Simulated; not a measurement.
# Na2Fe2O4, BLYP: a self-consistent calculation at fixed positions

Program: an electronic-structure code (development build), plane waves with its own PAW datasets. The cell is strained, with displaced atoms. It was generated, and needn't be a real material.

## Input

Lengths are in Å, energies in eV and positions fractional. Keys for the starting density, mixing and convergence are left out.

```yaml
crystal:
  lattice:
    - [0.832922, -1.32297, -2.668642]
    - [-0.771859, 4.260962, -2.566506]
    - [4.743189, 2.803952, -0.007806]
  atoms:
    - { symbol: Na, position: [0.995337, 0.000353, 0.009538] }
    - { symbol: Na, position: [0.516599, 0.507589, 0.972683] }
    - { symbol: Fe, position: [0.527314, 0.001425, 0.484451] }
    - { symbol: Fe, position: [0.028361, 0.481788, 0.504469] }
    - { symbol: O, position: [0.518859, 0.288889, 0.66252] }
    - { symbol: O, position: [0.990161, 0.781021, 0.667929] }
    - { symbol: O, position: [0.991287, 0.245286, 0.342644] }
    - { symbol: O, position: [0.466787, 0.715263, 0.341588] }
kpoints:
  mp_grid: { grid: [6, 4, 4], shift: [0.5, 0.0, 0.0] }
magnetization:
  spin_polarized: false
scf:
  occupations: { method: fermi_dirac, width: 0.0403 }
  lower_state_search: "off"
hamiltonian:
  pseudopotentials: { kind: paw }
  xc: blyp
basis:
  ecutwfc: 420
```

## Result

- Free energy: -14232.7424 eV per cell, -1779.0928 eV per atom (its zero depends on the PAW datasets)
- Energy extrapolated to zero smearing: -14232.7129 eV per cell
- Valence electrons: 74
- k-points at the start of the run: 48
- Spin: not polarised

Electrons near each atom are the smooth valence density's integral over a sphere (radii in Å: Na 1.40, Fe 1.40, O 0.95). The spheres may overlap, only waves up to 11 Å⁻¹ are summed, and the values aren't ionic charges.

| Atom | Electrons |
|---|---|
| Na 1 | 8.39 |
| Na 2 | 8.46 |
| Fe 3 | 16.72 |
| Fe 4 | 17.45 |
| O 5 | 5.76 |
| O 6 | 5.72 |
| O 7 | 5.81 |
| O 8 | 5.74 |

Long-wave Fourier components of the smooth valence density, as its integral over the cell times exp(-iG·r), in electrons:

| h k l | d, Å | Re | Im |
|---|---|---|---|
| 0 0 1 | 5.257 | -24.0 | 0.20 |
| 0 1 0 | 4.800 | -1.15 | -1.35 |
| 0 1 1 | 4.231 | 0.50 | -0.59 |
| 0 1 -1 | 3.111 | 0.84 | 4.39 |
| 1 0 0 | 3.091 | 0.10 | 0.96 |
| 1 0 1 | 2.670 | -0.93 | 0.79 |
| 0 1 2 | 2.666 | 0.43 | -2.02 |
| 1 0 -1 | 2.659 | 1.17 | 0.96 |
| 1 1 0 | 2.639 | -4.36 | 1.88 |
| 0 0 2 | 2.628 | 25.3 | 3.16 |
| 1 -1 0 | 2.560 | -6.23 | 4.61 |
| 1 1 1 | 2.536 | 17.8 | -1.61 |
| 0 2 1 | 2.482 | -4.61 | -3.27 |
| 1 -1 -1 | 2.457 | 17.6 | -7.76 |

This state isn't known to be the ground state.
